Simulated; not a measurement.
# ThS2, r2SCAN: a self-consistent calculation at fixed positions

Program: an electronic-structure code (development build), plane waves with its own PAW datasets. The cell is a known structure type with other elements put in, at an estimated volume. It was generated, and needn't be a real material.

## Input

Lengths are in Å, energies in eV and positions fractional. Keys for the starting density, mixing and convergence are left out.

```yaml
crystal:
  lattice:
    - [1.920163, 3.325816, 0.0]
    - [-1.920163, 3.325816, 0.0]
    - [0.0, 0.0, 6.261007]
  atoms:
    - { symbol: Th, position: [0.0, 0.0, 0.0] }
    - { symbol: S, position: [0.3333, 0.3334, 0.25] }
    - { symbol: S, position: [0.6667, 0.6666, 0.75] }
kpoints:
  mp_grid: { grid: [5, 5, 3], shift: [0.0, 0.0, 0.5] }
magnetization:
  spin_polarized: false
scf:
  occupations: { method: methfessel_paxton, width: 0.2654 }
  lower_state_search: "off"
hamiltonian:
  pseudopotentials: { kind: paw }
  xc: r2scan
basis:
  ecutwfc: 500
```

## Result

- Free energy: -15061.8989 eV per cell, -5020.6330 eV per atom (its zero depends on the PAW datasets)
- Energy extrapolated to zero smearing: -15061.8989 eV per cell
- Valence electrons: 24
- k-points at the start of the run: 24
- Spin: not polarised

Electrons near each atom are the smooth valence density's integral over a sphere (radii in Å: Th 1.40, S 1.32). The spheres may overlap, only waves up to 11 Å⁻¹ are summed, and the values aren't ionic charges.

| Atom | Electrons |
|---|---|
| Th 1 | 8.65 |
| S 2 | 5.50 |
| S 3 | 5.50 |

Long-wave Fourier components of the smooth valence density, as the integral over the cell of the density times exp(-iG·r), in electrons:

| h k l | d, Å | Re | Im |
|---|---|---|---|
| 0 0 1 | 6.261 | 8.85 | 0.00 |
| 0 1 0 | 3.326 | 1.44 | 0.00 |
| 1 0 0 | 3.326 | 1.44 | 0.00 |
| 1 1 0 | 3.326 | 1.44 | 0.00 |
| 0 0 2 | 3.131 | -1.49 | 0.00 |
| 0 1 1 | 2.937 | -0.86 | 0.00 |
| 0 1 -1 | 2.937 | 8.11 | 0.00 |
| 1 0 1 | 2.937 | -0.86 | 0.00 |
| 1 0 -1 | 2.937 | 8.11 | 0.00 |
| 1 1 1 | 2.937 | 8.11 | 0.00 |
| 1 1 -1 | 2.937 | -0.86 | 0.00 |
| 0 1 2 | 2.280 | 3.00 | 0.00 |
| 0 1 -2 | 2.280 | 3.63 | 0.00 |
| 1 0 2 | 2.280 | 3.00 | 0.00 |

This state isn't known to be the ground state.
